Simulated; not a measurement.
# Sr2Co2O6, a composed functional +U: a self-consistent calculation at fixed positions

Program: an electronic-structure code (development build), plane waves with its own PAW datasets. The cell is strained, with displaced atoms. It was generated, and needn't be a real material.

## Input

Lengths are in Å, energies in eV and positions fractional. Keys for the starting density, mixing and convergence are left out.

```yaml
crystal:
  lattice:
    - [7.883128, 0.093591, 0.243466]
    - [0.046795, 3.862769, 0.091252]
    - [0.121733, 0.091252, 3.861507]
  atoms:
    - { symbol: Sr, position: [0.979082, 0.997595, 0.978389] }
    - { symbol: Sr, position: [0.506049, 0.009241, 0.999197] }
    - { symbol: Co, position: [0.257571, 0.505894, 0.477671] }
    - { symbol: Co, position: [0.750449, 0.484761, 0.517562] }
    - { symbol: O, position: [0.23569, 0.543505, 0.011618] }
    - { symbol: O, position: [0.747777, 0.498057, 0.005429] }
    - { symbol: O, position: [0.991076, 0.474754, 0.491738] }
    - { symbol: O, position: [0.519139, 0.50408, 0.473607] }
    - { symbol: O, position: [0.245343, 0.04276, 0.507067] }
    - { symbol: O, position: [0.733128, 0.015978, 0.474018] }
kpoints:
  mp_grid: { grid: [3, 5, 5], shift: [0.5, 0.5, 0.5] }
magnetization:
  spin_polarized: false
scf:
  occupations: { method: fermi_dirac }
  lower_state_search: "off"
hamiltonian:
  pseudopotentials: { kind: paw }
  xc: { exchange: { pbe: 0.6, b88: 0.4 }, correlation: vwn5 }
  hubbard: { projectors: atomic, sites: [{ species: Co, l: d, u_eff: 3.46 }] }
basis:
  ecutwfc: 420
```

## Result

- Free energy: -20954.7055 eV per cell, -2095.4705 eV per atom (its zero depends on the PAW datasets)
- Energy extrapolated to zero smearing: -20954.5136 eV per cell
- Valence electrons: 90
- k-points at the start of the run: 38
- Spin: not polarised

Electrons near each atom are the smooth valence density's integral over a sphere (radii in Å: Sr 1.40, Co 1.39, O 0.95). The spheres may overlap, only waves up to 11 Å⁻¹ are summed, and the values aren't ionic charges.

| Atom | Electrons |
|---|---|
| Sr 1 | 8.07 |
| Sr 2 | 8.07 |
| Co 3 | 17.37 |
| Co 4 | 17.83 |
| O 5 | 5.63 |
| O 6 | 5.67 |
| O 7 | 5.63 |
| O 8 | 5.66 |
| O 9 | 5.64 |
| O 10 | 5.68 |

Eigenvalues of the Hubbard occupation matrices (for one spin):

- Co 3 3d: 0.47 0.53 0.93 0.97 0.98
- Co 4 3d: 0.51 0.53 0.94 0.95 0.96

Long-wave Fourier components of the smooth valence density, as the integral over the cell of the density times exp(-iG·r), in electrons:

| h k l | d, Å | Re | Im |
|---|---|---|---|
| 1 0 0 | 7.870 | -0.74 | 2.52 |
| 2 0 0 | 3.935 | -25.9 | -0.57 |
| 0 1 0 | 3.859 | -25.6 | -2.30 |
| 0 0 1 | 3.853 | -25.4 | -1.82 |
| 1 0 1 | 3.548 | -1.33 | 1.56 |
| 1 1 0 | 3.495 | 2.20 | -0.35 |
| 1 -1 0 | 3.435 | -2.50 | 0.43 |
| 1 0 -1 | 3.379 | 3.62 | -1.29 |
| 2 0 1 | 2.842 | 23.5 | 1.32 |
| 0 1 1 | 2.792 | 24.1 | 5.60 |
| 2 1 0 | 2.786 | 23.9 | 0.24 |
| 2 -1 0 | 2.726 | 23.3 | -0.64 |
| 1 1 1 | 2.683 | 3.52 | 2.26 |
| 2 0 -1 | 2.672 | 23.1 | -0.60 |

This state isn't known to be the ground state. Spin polarisation was switched off, and a magnetic state may lie much lower.
